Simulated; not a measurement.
# TlAg2S2, B3LYP5: a self-consistent calculation at fixed positions

Program: an electronic-structure code (development build), plane waves with its own PAW datasets. The cell is a known structure type with other elements put in, then strained and with its atoms displaced. It was generated, and needn't be a real material.

## Input

Lengths are in Å, energies in eV and positions fractional. Keys for the starting density, mixing and convergence are left out.

```yaml
crystal:
  lattice:
    - [0.034006, 4.055961, 0.109237]
    - [3.779276, 0.034006, -0.032098]
    - [1.963488, 1.851517, -6.794881]
  atoms:
    - { symbol: Tl, position: [0.030238, 0.010727, 0.975327] }
    - { symbol: Ag, position: [0.743583, 0.294712, 0.465216] }
    - { symbol: Ag, position: [0.235428, 0.645126, 0.495046] }
    - { symbol: S, position: [0.286903, 0.351706, 0.293736] }
    - { symbol: S, position: [0.66051, 0.569216, 0.724357] }
kpoints:
  mp_grid: { grid: [3, 3, 2], shift: [0, 0, 0] }
magnetization:
  spin_polarized: false
scf:
  occupations: { method: gaussian, width: 0.0739 }
hamiltonian:
  pseudopotentials: { kind: paw }
  xc: b3lyp5
basis:
  ecutwfc: 420
```

## Result

The hybrid ran on the mesh above. Its free energy and density were then corrected to a 5×5×3 mesh, by adding the change that a BLYP run showed between the two meshes.

- Free energy: -28455.5489 eV per cell, -5691.1098 eV per atom (its zero depends on the PAW datasets)
- Valence electrons: 63
- k-points at the start of the run: 10
- Spin: not polarised

Electrons near each atom are the smooth valence density's integral over a sphere (radii in Å: Tl 1.40, Ag 1.40, S 1.32). The spheres may overlap, only waves up to 11 Å⁻¹ are summed, and the values aren't ionic charges.

| Atom | Electrons |
|---|---|
| Tl 1 | 11.15 |
| Ag 2 | 18.57 |
| Ag 3 | 18.68 |
| S 4 | 5.83 |
| S 5 | 5.38 |

Long-wave Fourier components of the smooth valence density, as its integral over the cell times exp(-iG·r), in electrons:

| h k l | d, Å | Re | Im |
|---|---|---|---|
| 0 0 1 | 6.825 | -25.4 | -2.43 |
| 1 0 0 | 3.943 | 6.39 | -2.03 |
| 1 0 1 | 3.826 | 4.46 | -0.62 |
| 0 1 1 | 3.658 | 15.2 | 3.38 |
| 0 1 0 | 3.625 | -9.65 | -4.28 |
| 0 0 2 | 3.413 | 27.8 | 9.72 |
| 1 0 -1 | 3.112 | 9.13 | -1.04 |
| 1 0 2 | 2.946 | 6.69 | -0.25 |
| 0 1 2 | 2.932 | 5.11 | -0.67 |
| 0 1 -1 | 2.882 | 23.2 | 0.54 |
| 1 1 1 | 2.788 | -9.73 | -7.18 |
| 1 -1 0 | 2.738 | -10.9 | 1.53 |
| 1 1 0 | 2.604 | 23.8 | 3.09 |
| 1 -1 -1 | 2.587 | 23.4 | -6.71 |

This state isn't known to be the ground state.
